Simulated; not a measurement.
# Ti2N2Br2, PBE0: a self-consistent calculation at fixed positions

Program: an electronic-structure code (development build), plane waves with its own PAW datasets. The cell is strained, with displaced atoms. It was generated, and needn't be a real material.

## Input

Lengths are in Å, energies in eV and positions fractional. Keys for the starting density, mixing and convergence are left out.

```yaml
crystal:
  lattice:
    - [4.046511, 0.19774, 0.117557]
    - [0.168635, 3.427611, -0.013719]
    - [0.249423, -0.034132, 7.992043]
  atoms:
    - { symbol: Ti, position: [0.018294, 0.498441, 0.081773], spin: 1.0 }
    - { symbol: Ti, position: [0.497677, 0.00184, 0.914215], spin: 1.0 }
    - { symbol: "N", position: [0.001385, 0.986276, 0.954952] }
    - { symbol: "N", position: [0.513245, 0.498362, 0.055096] }
    - { symbol: Br, position: [0.989579, 0.017209, 0.333919] }
    - { symbol: Br, position: [0.518535, 0.49645, 0.673299] }
kpoints:
  mp_grid: { grid: [3, 3, 1], shift: [0, 0, 0] }
magnetization:
  spin_polarized: true
scf:
  occupations: { method: fermi_dirac, width: 0.1049 }
hamiltonian:
  pseudopotentials: { kind: paw }
  xc: pbe0
basis:
  ecutwfc: 420
```

## Result

The hybrid ran on the mesh above. Its free energy and density were then corrected to a 5×5×3 mesh, by adding the change that a PBE run showed between the two meshes.

- Free energy: -11344.5144 eV per cell, -1890.7524 eV per atom (its zero depends on the PAW datasets)
- Valence electrons: 48
- k-points at the start of the run: 5
- Spin: collinear, with every site's spin moment under 0.01 μB

Electrons near each atom are the smooth valence density's integral over a sphere (radii in Å: Ti 1.40, N 1.02, Br 1.40). The spheres may overlap, only waves up to 11 Å⁻¹ are summed, and the values aren't ionic charges.

| Atom | Electrons |
|---|---|
| Ti 1 | 11.44 |
| Ti 2 | 11.32 |
| N 3 | 5.02 |
| N 4 | 4.98 |
| Br 5 | 6.11 |
| Br 6 | 6.14 |

Long-wave Fourier components of the smooth valence density, as the integral over the cell of the density times exp(-iG·r), in electrons:

| h k l | d, Å | Re | Im |
|---|---|---|---|
| 0 0 1 | 7.981 | 21.9 | 0.05 |
| 1 0 0 | 4.026 | -0.01 | -0.08 |
| 0 0 2 | 3.990 | 10.6 | 0.04 |
| 1 0 1 | 3.686 | -0.48 | -13.5 |
| 1 0 -1 | 3.510 | 0.42 | 10.9 |
| 0 1 0 | 3.415 | -0.02 | -0.34 |
| 0 1 -1 | 3.154 | 0.18 | -3.79 |
| 0 1 1 | 3.126 | -0.48 | 4.48 |
| 1 0 2 | 2.925 | 0.46 | -4.23 |
| 1 0 -2 | 2.752 | 1.00 | 3.32 |
| 1 1 0 | 2.741 | -1.96 | 0.37 |
| 0 0 3 | 2.660 | 8.10 | -0.66 |
| 1 1 1 | 2.617 | -6.78 | 0.44 |
| 0 1 -2 | 2.611 | 0.11 | -17.8 |

This state isn't known to be the ground state. A hybrid can settle in a wrong state on a partly filled d or f shell, so these values are doubtful.
